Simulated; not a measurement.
# PbVO3, PBE: a self-consistent calculation at fixed positions

Program: an electronic-structure code (development build), plane waves with its own PAW datasets. The cell matches entry 4004042 of the Crystallography Open Database, at 1.024 times its volume per atom.

## Input

Lengths are in Å, energies in eV and positions fractional. Keys for the starting density, mixing and convergence are left out.

```yaml
crystal:
  lattice:
    - [3.833638, 0.0, 0.0]
    - [0.0, 3.833638, 0.0]
    - [0.0, 0.0, 4.713349]
  atoms:
    - { symbol: Pb, position: [0.0, 0.0, 0.0] }
    - { symbol: V, position: [0.5, 0.5, 0.5668] }
    - { symbol: O, position: [0.5, 0.5, 0.2102] }
    - { symbol: O, position: [0.5, 0.0, 0.6889] }
    - { symbol: O, position: [0.0, 0.5, 0.6889] }
kpoints:
  mp_grid: { grid: [5, 5, 4], shift: [0.5, 0.5, 0.0] }
magnetization:
  spin_polarized: false
scf:
  occupations: { method: fermi_dirac }
  lower_state_search: "off"
hamiltonian:
  pseudopotentials: { kind: paw }
  xc: pbe
basis:
  ecutwfc: 420
```

## Result

- Free energy: -16522.9144 eV per cell, -3304.5829 eV per atom (its zero depends on the PAW datasets)
- Energy extrapolated to zero smearing: -16522.8460 eV per cell
- Valence electrons: 45
- k-points at the start of the run: 18
- Spin: not polarised

Electrons near each atom are the smooth valence density's integral over a sphere (radii in Å: Pb 1.40, V 1.40, O 0.95). The spheres may overlap, only waves up to 11 Å⁻¹ are summed, and the values aren't ionic charges.

| Atom | Electrons |
|---|---|
| Pb 1 | 11.89 |
| V 2 | 13.29 |
| O 3 | 5.67 |
| O 4 | 5.68 |
| O 5 | 5.68 |

Long-wave Fourier components of the smooth valence density, as its integral over the cell times exp(-iG·r), in electrons:

| h k l | d, Å | Re | Im |
|---|---|---|---|
| 0 0 1 | 4.713 | -1.87 | 8.99 |
| 0 1 0 | 3.834 | -5.31 | 0.00 |
| 1 0 0 | 3.834 | -5.31 | 0.00 |
| 0 1 1 | 2.974 | 13.8 | 0.97 |
| 0 1 -1 | 2.974 | 13.8 | -0.97 |
| 1 0 1 | 2.974 | 13.8 | 0.97 |
| 1 0 -1 | 2.974 | 13.8 | -0.97 |
| 1 1 0 | 2.711 | 10.1 | 0.00 |
| 1 -1 0 | 2.711 | 10.1 | 0.00 |
| 0 0 2 | 2.357 | 1.59 | -12.0 |
| 1 1 1 | 2.350 | 3.03 | -7.70 |
| 1 1 -1 | 2.350 | 3.03 | 7.70 |
| 1 -1 1 | 2.350 | 3.03 | -7.70 |
| 1 -1 -1 | 2.350 | 3.03 | 7.70 |

This state isn't known to be the ground state.
